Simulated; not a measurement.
# Ni3O, PBE: a self-consistent calculation at fixed positions

Program: an electronic-structure code (development build), plane waves with its own PAW datasets. The cell is a known structure type with other elements put in, at an estimated volume. It was generated, and needn't be a real material.

## Input

Lengths are in Å, energies in eV and positions fractional. Keys for the starting density, mixing and convergence are left out.

```yaml
crystal:
  lattice:
    - [3.312938, 0.0, 0.0]
    - [0.0, 3.312938, 0.0]
    - [0.0, 0.0, 3.312938]
  atoms:
    - { symbol: Ni, position: [0.0, 0.5, 0.5], spin: 1.28, spin_axis: [-0.47204, -0.87666, -0.093] }
    - { symbol: Ni, position: [0.5, 0.0, 0.5], spin: 1.28, spin_axis: [-0.93038, -0.06918, -0.36001] }
    - { symbol: Ni, position: [0.5, 0.5, 0.0], spin: 1.28, spin_axis: [0.86032, 0.27235, -0.43089] }
    - { symbol: O, position: [0.0, 0.0, 0.0] }
kpoints:
  mp_grid: { grid: [5, 5, 5], shift: [0.0, 0.0, 0.0] }
magnetization:
  noncollinear: true
  spin_orbit: false
scf:
  occupations: { method: fermi_dirac }
hamiltonian:
  pseudopotentials: { kind: paw }
  xc: pbe
basis:
  ecutwfc: 420
```

## Result

The moments were held by a constraint that the input above leaves out: spin_locking {"lock_directions": true}.

- Free energy: -18081.5872 eV per cell, -4520.3968 eV per atom (its zero depends on the PAW datasets)
- Energy extrapolated to zero smearing: -18081.4574 eV per cell
- Valence electrons: 60
- k-points at the start of the run: 27
- Spin: spinor wavefunctions
- Total spin moment of the cell: about (-0.7, -0.5, -0.2) μB

Electrons near each atom are the smooth valence density's integral over a sphere (radii in Å: Ni 1.38, O 0.95). The spheres may overlap, only waves up to 11 Å⁻¹ are summed, and the values aren't ionic charges. The spin moments are the program's own, under a smooth weight round each atom that overlaps its neighbours', so an atom can show some of a neighbour's spin and they needn't add up to the total.

| Atom | Electrons | Spin moment (x, y, z), μB |
|---|---|---|
| Ni 1 | 17.99 | -0.23, -0.42, -0.05 |
| Ni 2 | 17.99 | -0.45, -0.04, -0.17 |
| Ni 3 | 18.00 | 0.00, 0.00, 0.00 |
| O 4 | 5.44 | -0.07, -0.05, -0.02 |

Long-wave Fourier components of the smooth valence density, as its integral over the cell times exp(-iG·r), in electrons:

| h k l | d, Å | Re | Im |
|---|---|---|---|
| 0 0 1 | 3.313 | -9.66 | 0.00 |
| 0 1 0 | 3.313 | -9.67 | 0.00 |
| 1 0 0 | 3.313 | -9.67 | 0.00 |
| 0 1 1 | 2.343 | -8.19 | 0.00 |
| 0 1 -1 | 2.343 | -8.19 | 0.00 |
| 1 0 1 | 2.343 | -8.19 | 0.00 |
| 1 0 -1 | 2.343 | -8.19 | 0.00 |
| 1 1 0 | 2.343 | -8.18 | 0.00 |
| 1 -1 0 | 2.343 | -8.18 | 0.00 |
| 1 1 1 | 1.913 | 33.0 | 0.00 |
| 1 1 -1 | 1.913 | 33.0 | 0.00 |
| 1 -1 1 | 1.913 | 33.0 | 0.00 |
| 1 -1 -1 | 1.913 | 33.0 | 0.00 |
| 0 0 2 | 1.657 | 28.5 | 0.00 |
